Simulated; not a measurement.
# NaMg2Pb2, PBE: a self-consistent calculation at fixed positions

Program: an electronic-structure code (development build), plane waves with its own PAW datasets. The cell is a known structure type with other elements put in, then strained and with its atoms displaced. It was generated, and needn't be a real material.

## Input

Lengths are in Å, energies in eV and positions fractional. Keys for the starting density, mixing and convergence are left out.

```yaml
crystal:
  lattice:
    - [4.704215, -0.00378, -0.060061]
    - [-2.355381, 4.205793, 0.159653]
    - [-0.097286, 0.242441, 7.454265]
  atoms:
    - { symbol: Na, position: [0.040125, 0.031146, 0.020037] }
    - { symbol: Mg, position: [0.301149, 0.611816, 0.600144] }
    - { symbol: Mg, position: [0.653418, 0.310701, 0.359936] }
    - { symbol: Pb, position: [0.306307, 0.597899, 0.195687] }
    - { symbol: Pb, position: [0.693446, 0.318038, 0.792364] }
kpoints:
  mp_grid: { grid: [5, 4, 3], shift: [0.5, 0.0, 0.5] }
magnetization:
  spin_polarized: false
scf:
  occupations: { method: fermi_dirac }
  lower_state_search: "off"
hamiltonian:
  pseudopotentials: { kind: paw }
  xc: pbe
basis:
  ecutwfc: 420
```

## Result

- Free energy: -29146.1651 eV per cell, -5829.2330 eV per atom (its zero depends on the PAW datasets)
- Energy extrapolated to zero smearing: -29146.1059 eV per cell
- Valence electrons: 57
- k-points at the start of the run: 31
- Spin: not polarised

Electrons near each atom are the smooth valence density's integral over a sphere (radii in Å: Na 1.40, Mg 1.40, Pb 1.40). The spheres may overlap, only waves up to 11 Å⁻¹ are summed, and the values aren't ionic charges.

| Atom | Electrons |
|---|---|
| Na 1 | 8.37 |
| Mg 2 | 8.82 |
| Mg 3 | 8.85 |
| Pb 4 | 12.11 |
| Pb 5 | 12.03 |

Long-wave Fourier components of the smooth valence density, as its integral over the cell times exp(-iG·r), in electrons:

| h k l | d, Å | Re | Im |
|---|---|---|---|
| 0 0 1 | 7.441 | 2.43 | -2.48 |
| 0 1 0 | 4.197 | -14.0 | -7.01 |
| 1 -1 0 | 4.104 | -9.36 | 2.89 |
| 1 0 0 | 4.102 | -6.64 | -2.89 |
| 0 1 1 | 3.759 | 14.5 | -0.02 |
| 0 0 2 | 3.721 | -7.00 | -2.68 |
| 1 -1 -1 | 3.677 | 4.44 | 2.46 |
| 1 0 1 | 3.606 | 2.63 | 0.48 |
| 1 0 -1 | 3.580 | 16.5 | -1.52 |
| 0 1 -1 | 3.561 | 5.98 | -2.42 |
| 1 -1 1 | 3.515 | 14.2 | -3.98 |
| 0 1 2 | 2.876 | 28.2 | 6.83 |
| 1 -1 -2 | 2.833 | -6.51 | 5.97 |
| 1 0 2 | 2.768 | -9.32 | -8.17 |

This state isn't known to be the ground state.
